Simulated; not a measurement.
# Se2F2Tb2, PBE +U: a self-consistent calculation at fixed positions

Program: an electronic-structure code (development build), plane waves with its own PAW datasets. The cell is a known structure type with other elements put in, then strained and with its atoms displaced. It was generated, and needn't be a real material.

## Input

Lengths are in Å, energies in eV and positions fractional. Keys for the starting density, mixing and convergence are left out.

```yaml
crystal:
  lattice:
    - [3.96247, -0.003806, 0.004367]
    - [-0.003806, 3.972705, -0.002809]
    - [0.007838, -0.005042, 7.143464]
  atoms:
    - { symbol: Se, position: [0.241197, 0.186569, 0.692066] }
    - { symbol: Se, position: [0.753349, 0.752064, 0.360482] }
    - { symbol: F, position: [0.784844, 0.262309, 0.023722] }
    - { symbol: F, position: [0.191544, 0.737353, 0.974916] }
    - { symbol: Tb, position: [0.302181, 0.160964, 0.211083] }
    - { symbol: Tb, position: [0.677969, 0.701812, 0.741023] }
kpoints:
  mp_grid: { grid: [5, 5, 3], shift: [0.0, 0.0, 0.5] }
magnetization:
  spin_polarized: false
scf:
  occupations: { method: fermi_dirac }
hamiltonian:
  pseudopotentials: { kind: paw }
  xc: pbe
  hubbard:
    projectors: all-electron-ortho-atomic
    sites: [{ species: Tb, l: f, u_eff: 2.49 }]
basis:
  ecutwfc: 420
```

## Result

- Free energy: -32439.3739 eV per cell, -5406.5623 eV per atom (its zero depends on the PAW datasets)
- Energy extrapolated to zero smearing: -32439.3300 eV per cell
- Valence electrons: 84
- k-points at the start of the run: 38
- Spin: not polarised

Electrons near each atom are the smooth valence density's integral over a sphere (radii in Å: Se 1.40, F 0.96, Tb 1.40). The spheres may overlap, only waves up to 11 Å⁻¹ are summed, and the values aren't ionic charges.

| Atom | Electrons |
|---|---|
| Se 1 | 15.21 |
| Se 2 | 15.20 |
| F 3 | 6.69 |
| F 4 | 6.69 |
| Tb 5 | 16.71 |
| Tb 6 | 16.81 |

Eigenvalues of the Hubbard occupation matrices (for one spin):

- Tb 5 4f: 0.05 0.05 0.08 1.00 1.00 1.00 1.00
- Tb 6 4f: 0.02 0.07 0.08 1.00 1.00 1.00 1.00

Long-wave Fourier components of the smooth valence density, as its integral over the cell times exp(-iG·r), in electrons:

| h k l | d, Å | Re | Im |
|---|---|---|---|
| 0 0 1 | 7.143 | 1.62 | 3.01 |
| 0 1 0 | 3.973 | 7.38 | 2.51 |
| 1 0 0 | 3.962 | -6.00 | -0.32 |
| 0 0 2 | 3.572 | -24.4 | -3.66 |
| 0 1 -1 | 3.474 | 4.16 | -0.87 |
| 0 1 1 | 3.470 | -5.82 | -13.2 |
| 1 0 1 | 3.468 | 1.20 | -7.75 |
| 1 0 -1 | 3.462 | 3.46 | -5.64 |
| 1 -1 0 | 2.808 | 27.7 | -11.2 |
| 1 1 0 | 2.803 | -28.6 | -13.5 |
| 0 1 -2 | 2.658 | 16.6 | 7.70 |
| 1 0 2 | 2.656 | -7.16 | 7.47 |
| 0 1 2 | 2.654 | -27.7 | -1.73 |
| 1 0 -2 | 2.650 | 27.0 | 3.14 |

This state isn't known to be the ground state.
